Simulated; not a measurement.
# Fe2NbB2, PBE: a self-consistent calculation at fixed positions

Program: an electronic-structure code (development build), plane waves with its own PAW datasets. The cell is a known structure type with other elements put in, then strained and with its atoms displaced. It was generated, and needn't be a real material.

## Input

Lengths are in Å, energies in eV and positions fractional. Keys for the starting density, mixing and convergence are left out.

```yaml
crystal:
  lattice:
    - [3.024166, -0.010485, -0.009303]
    - [1.531819, -5.607697, 0.007664]
    - [0.009094, 0.006396, -2.904847]
  atoms:
    - { symbol: Fe, position: [0.143894, 0.702214, 0.009036] }
    - { symbol: Fe, position: [0.857658, 0.295446, 0.985862] }
    - { symbol: Nb, position: [0.482975, 0.004944, 0.493364] }
    - { symbol: B, position: [0.69032, 0.591969, 0.491459] }
    - { symbol: B, position: [0.291085, 0.427975, 0.498674] }
kpoints:
  mp_grid: { grid: [6, 3, 6], shift: [0.0, 0.0, 0.5] }
magnetization:
  spin_polarized: false
scf:
  occupations: { method: fermi_dirac }
  lower_state_search: "off"
hamiltonian:
  pseudopotentials: { kind: paw }
  xc: pbe
basis:
  ecutwfc: 420
```

## Result

- Free energy: -13825.8447 eV per cell, -2765.1689 eV per atom (its zero depends on the PAW datasets)
- Energy extrapolated to zero smearing: -13825.7342 eV per cell
- Valence electrons: 51
- k-points at the start of the run: 54
- Spin: not polarised

Electrons near each atom are the smooth valence density's integral over a sphere (radii in Å: Fe 1.40, Nb 1.40, B 1.15). The spheres may overlap, only waves up to 11 Å⁻¹ are summed, and the values aren't ionic charges.

| Atom | Electrons |
|---|---|
| Fe 1 | 16.48 |
| Fe 2 | 16.36 |
| Nb 3 | 11.68 |
| B 4 | 3.38 |
| B 5 | 3.38 |

Long-wave Fourier components of the smooth valence density, as its integral over the cell times exp(-iG·r), in electrons:

| h k l | d, Å | Re | Im |
|---|---|---|---|
| 0 1 0 | 5.602 | -1.86 | -0.13 |
| 1 1 0 | 2.925 | 5.76 | -0.47 |
| 1 0 0 | 2.914 | 6.64 | -0.84 |
| 0 0 1 | 2.905 | 13.3 | 0.00 |
| 0 2 0 | 2.801 | -10.8 | -0.84 |
| 0 1 -1 | 2.583 | -11.3 | 0.30 |
| 0 1 1 | 2.574 | -8.23 | -0.23 |
| 1 2 0 | 2.358 | -22.2 | -0.49 |
| 1 -1 0 | 2.342 | -21.5 | -0.27 |
| 1 1 1 | 2.066 | 15.0 | 0.67 |
| 1 0 1 | 2.065 | 14.0 | 0.71 |
| 1 1 -1 | 2.056 | 12.9 | 0.01 |
| 1 0 -1 | 2.050 | 15.8 | 0.01 |
| 0 2 -1 | 2.021 | -17.6 | 0.49 |

This state isn't known to be the ground state.
